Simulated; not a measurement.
# NbS2Os, a composed functional: a self-consistent calculation at fixed positions

Program: an electronic-structure code (development build), plane waves with its own PAW datasets. The cell is a known structure type with other elements put in, at an estimated volume. It was generated, and needn't be a real material.

## Input

Lengths are in Å, energies in eV and positions fractional. Keys for the starting density, mixing and convergence are left out.

```yaml
crystal:
  lattice:
    - [1.656965, 2.869947, 0.0]
    - [-1.656965, 2.869947, 0.0]
    - [0.0, -1.913295, 6.939515]
  atoms:
    - { symbol: Nb, position: [0.0, 0.0, 0.0], spin: 1.0 }
    - { symbol: S, position: [0.61, 0.61, 0.83] }
    - { symbol: Os, position: [0.83, 0.83, 0.49], spin: 2.0 }
    - { symbol: S, position: [0.4, 0.4, 0.2] }
kpoints:
  mp_grid: { grid: [6, 6, 3], shift: [0, 0, 0] }
magnetization:
  spin_polarized: true
scf:
  occupations: { method: fermi_dirac }
hamiltonian:
  pseudopotentials: { kind: paw }
  xc:
    exchange: pbe
    correlation: pbe
    exx: { coeff: 0.408, omega: 0.301 }
basis:
  ecutwfc: 420
```

## Result

- Free energy: -17745.6382 eV per cell, -4436.4095 eV per atom (its zero depends on the PAW datasets)
- Energy extrapolated to zero smearing: -17745.6094 eV per cell
- Valence electrons: 41
- k-points at the start of the run: 34
- Spin: collinear
- Total spin moment of the cell: about 3.4 μB

Electrons near each atom are the smooth valence density's integral over a sphere (radii in Å: Nb 1.40, S 1.32, Os 1.40). The spheres may overlap, only waves up to 11 Å⁻¹ are summed, and the values aren't ionic charges. The spin moments are the program's own, from other spheres that don't overlap.

| Atom | Electrons | Spin moment, μB |
|---|---|---|
| Nb 1 | 12.13 | 0.07 |
| S 2 | 5.96 | 0.08 |
| Os 3 | 14.20 | 2.81 |
| S 4 | 5.79 | 0.07 |

Long-wave Fourier components of the smooth valence density, as its integral over the cell times exp(-iG·r), in electrons:

| h k l | d, Å | Re | Im |
|---|---|---|---|
| 0 0 1 | 6.939 | 1.17 | -1.26 |
| 0 0 2 | 3.470 | 13.8 | 2.15 |
| 1 0 0 | 2.843 | 6.71 | 7.50 |
| 0 1 0 | 2.843 | 6.71 | 7.50 |
| 1 1 -1 | 2.843 | 6.71 | -7.50 |
| 1 0 -1 | 2.767 | 2.84 | -6.82 |
| 0 1 -1 | 2.767 | 2.84 | -6.82 |
| 1 1 0 | 2.767 | 2.83 | 6.82 |
| 0 1 1 | 2.513 | -0.90 | -6.18 |
| 1 0 1 | 2.513 | -0.90 | -6.18 |
| 1 1 -2 | 2.513 | -0.91 | 6.18 |
| 1 0 -2 | 2.363 | 11.9 | 5.89 |
| 0 1 -2 | 2.363 | 11.9 | 5.89 |
| 1 1 1 | 2.363 | 11.9 | -5.90 |

This state isn't known to be the ground state.
